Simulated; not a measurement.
# ZnHf, PBEsol: a self-consistent calculation at fixed positions

Program: an electronic-structure code (development build), plane waves with its own PAW datasets. The cell is a known structure type with other elements put in, at an estimated volume. It was generated, and needn't be a real material.

## Input

Lengths are in Å, energies in eV and positions fractional. Keys for the starting density, mixing and convergence are left out.

```yaml
crystal:
  lattice:
    - [3.433989, 0.0, 0.0]
    - [0.0, 3.433989, 0.0]
    - [0.0, 0.0, 3.433989]
  atoms:
    - { symbol: Zn, position: [0.0, 0.0, 0.0] }
    - { symbol: Hf, position: [0.5, 0.5, 0.5] }
kpoints:
  mp_grid: { grid: [5, 5, 5], shift: [0.5, 0.5, 0.5] }
magnetization:
  spin_polarized: false
scf:
  occupations: { method: gaussian, width: 0.1002 }
  lower_state_search: "off"
hamiltonian:
  pseudopotentials: { kind: paw }
  xc: pbesol
basis:
  ecutwfc: 420
```

## Result

- Free energy: -18879.0870 eV per cell, -9439.5435 eV per atom (its zero depends on the PAW datasets)
- Energy extrapolated to zero smearing: -18879.0843 eV per cell
- Valence electrons: 38
- k-points at the start of the run: 10
- Spin: not polarised

Electrons near each atom are the smooth valence density's integral over a sphere (radii in Å: Zn 1.40, Hf 1.40). The spheres may overlap, only waves up to 11 Å⁻¹ are summed, and the values aren't ionic charges.

| Atom | Electrons |
|---|---|
| Zn 1 | 11.33 |
| Hf 2 | 23.75 |

Long-wave Fourier components of the smooth valence density, as its integral over the cell times exp(-iG·r), in electrons:

| h k l | d, Å | Re | Im |
|---|---|---|---|
| 0 0 1 | 3.434 | -9.72 | 0.00 |
| 0 1 0 | 3.434 | -9.72 | 0.00 |
| 1 0 0 | 3.434 | -9.72 | 0.00 |
| 0 1 1 | 2.428 | 22.1 | 0.00 |
| 0 1 -1 | 2.428 | 22.1 | 0.00 |
| 1 0 1 | 2.428 | 22.1 | 0.00 |
| 1 0 -1 | 2.428 | 22.1 | 0.00 |
| 1 1 0 | 2.428 | 22.1 | 0.00 |
| 1 -1 0 | 2.428 | 22.1 | 0.00 |
| 1 1 1 | 1.983 | -5.78 | 0.00 |
| 1 1 -1 | 1.983 | -5.78 | 0.00 |
| 1 -1 1 | 1.983 | -5.78 | 0.00 |
| 1 -1 -1 | 1.983 | -5.78 | 0.00 |
| 0 0 2 | 1.717 | 15.6 | 0.00 |

This state isn't known to be the ground state.
